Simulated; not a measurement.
# HgSe, r2SCAN: a self-consistent calculation at fixed positions

Program: an electronic-structure code (development build), plane waves with its own PAW datasets. The cell is a known structure type with other elements put in, at an estimated volume. It was generated, and needn't be a real material.

## Input

Lengths are in Å, energies in eV and positions fractional. Keys for the starting density, mixing and convergence are left out.

```yaml
crystal:
  lattice:
    - [0.0, 3.096848, 3.096848]
    - [3.096848, 0.0, 3.096848]
    - [3.096848, 3.096848, 0.0]
  atoms:
    - { symbol: Hg, position: [0.0, 0.0, 0.0] }
    - { symbol: Se, position: [0.25, 0.25, 0.25] }
kpoints:
  mp_grid: { grid: [5, 5, 5], shift: [0.0, 0.0, 0.0] }
magnetization:
  spin_polarized: false
scf:
  occupations: { method: gaussian, width: 0.0392 }
  lower_state_search: "off"
hamiltonian:
  pseudopotentials: { kind: paw }
  xc: r2scan
basis:
  ecutwfc: 500
```

## Result

- Free energy: -19306.4408 eV per cell, -9653.2204 eV per atom (its zero depends on the PAW datasets)
- Energy extrapolated to zero smearing: -19306.4406 eV per cell
- Valence electrons: 36
- k-points at the start of the run: 10
- Spin: not polarised

Electrons near each atom are the smooth valence density's integral over a sphere (radii in Å: Hg 1.40, Se 1.40). The spheres may overlap, only waves up to 11 Å⁻¹ are summed, and the values aren't ionic charges.

| Atom | Electrons |
|---|---|
| Hg 1 | 18.52 |
| Se 2 | 15.03 |

Long-wave Fourier components of the smooth valence density, as its integral over the cell times exp(-iG·r), in electrons:

| h k l | d, Å | Re | Im |
|---|---|---|---|
| 0 1 0 | 3.576 | 14.2 | -12.0 |
| 1 0 0 | 3.576 | 14.2 | -12.0 |
| 1 1 1 | 3.576 | 14.2 | 12.0 |
| 0 0 1 | 3.576 | 14.2 | -12.0 |
| 0 1 1 | 3.097 | 1.73 | 0.00 |
| 1 0 1 | 3.097 | 1.73 | 0.00 |
| 1 1 0 | 3.097 | 1.73 | 0.00 |
| 1 1 2 | 2.190 | 17.4 | 0.00 |
| 1 -1 0 | 2.190 | 17.4 | 0.00 |
| 0 1 -1 | 2.190 | 17.4 | 0.00 |
| 1 0 -1 | 2.190 | 17.4 | 0.00 |
| 1 2 1 | 2.190 | 17.4 | 0.00 |
| 2 1 1 | 2.190 | 17.4 | 0.00 |
| 0 2 1 | 1.867 | 6.93 | 7.22 |

This state isn't known to be the ground state.
